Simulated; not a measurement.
# La4SnGa3Ge4, r2SCAN: a self-consistent calculation at fixed positions

Program: an electronic-structure code (development build), plane waves with its own PAW datasets. The cell is a crystal's, with a point defect. It was generated, and needn't be a real material.

## Input

Lengths are in Å, energies in eV and positions fractional. Keys for the starting density, mixing and convergence are left out.

```yaml
crystal:
  lattice:
    - [2.176424, 3.615187, 0.021092]
    - [-2.15652, 3.603695, 0.0147]
    - [0.027042, 0.087418, 17.853477]
  atoms:
    - { symbol: La, position: [0.980695, 0.986215, 0.996129] }
    - { symbol: La, position: [0.974982, 0.016275, 0.494434] }
    - { symbol: La, position: [0.001314, 0.997525, 0.253558] }
    - { symbol: La, position: [0.951128, 0.971603, 0.735211] }
    - { symbol: Sn, position: [0.604541, 0.70148, 0.142568] }
    - { symbol: Ga, position: [0.321849, 0.432909, 0.642802] }
    - { symbol: Ga, position: [0.644174, 0.66983, 0.36245] }
    - { symbol: Ga, position: [0.346794, 0.358294, 0.863081] }
    - { symbol: Ge, position: [0.301292, 0.37212, 0.104296] }
    - { symbol: Ge, position: [0.683985, 0.677235, 0.613599] }
    - { symbol: Ge, position: [0.363112, 0.378324, 0.397905] }
    - { symbol: Ge, position: [0.67511, 0.66504, 0.875195] }
kpoints:
  mp_grid: { grid: [5, 5, 1], shift: [0.0, 0.0, 0.5] }
magnetization:
  spin_polarized: false
scf:
  occupations: { method: cold, width: 0.0174 }
  lower_state_search: "off"
hamiltonian:
  pseudopotentials: { kind: paw }
  xc: r2scan
basis:
  ecutwfc: 500
```

## Result

- Free energy: -59686.0933 eV per cell, -4973.8411 eV per atom (its zero depends on the PAW datasets)
- Energy extrapolated to zero smearing: -59686.0930 eV per cell
- Valence electrons: 153
- k-points at the start of the run: 13
- Spin: not polarised

Electrons near each atom are the smooth valence density's integral over a sphere (radii in Å: La 1.40, Sn 1.40, Ga 1.40, Ge 1.40). The spheres may overlap, only waves up to 11 Å⁻¹ are summed, and the values aren't ionic charges.

| Atom | Electrons |
|---|---|
| La 1 | 8.22 |
| La 2 | 8.23 |
| La 3 | 8.25 |
| La 4 | 8.32 |
| Sn 5 | 12.63 |
| Ga 6 | 12.43 |
| Ga 7 | 12.37 |
| Ga 8 | 12.28 |
| Ge 9 | 13.29 |
| Ge 10 | 13.20 |
| Ge 11 | 13.29 |
| Ge 12 | 13.16 |

Long-wave Fourier components of the smooth valence density, as its integral over the cell times exp(-iG·r), in electrons:

| h k l | d, Å | Re | Im |
|---|---|---|---|
| 0 0 1 | 17.853 | -1.40 | 1.24 |
| 0 0 2 | 8.926 | -0.11 | -0.45 |
| 0 0 3 | 5.951 | 0.22 | -3.90 |
| 0 0 4 | 4.463 | -56.5 | 3.47 |
| 1 0 0 | 3.724 | -22.6 | 0.67 |
| 0 1 0 | 3.706 | -27.6 | 10.8 |
| 1 0 1 | 3.651 | -1.53 | -1.37 |
| 1 0 -1 | 3.640 | 2.51 | -6.31 |
| 0 1 1 | 3.631 | 2.45 | -6.60 |
| 0 1 -1 | 3.627 | 2.27 | 1.39 |
| 1 1 0 | 3.609 | -7.74 | 8.39 |
| 0 0 5 | 3.571 | -0.84 | -11.0 |
| 1 1 1 | 3.545 | -12.0 | -2.43 |
| 1 1 -1 | 3.531 | 3.04 | 2.08 |

This state isn't known to be the ground state.
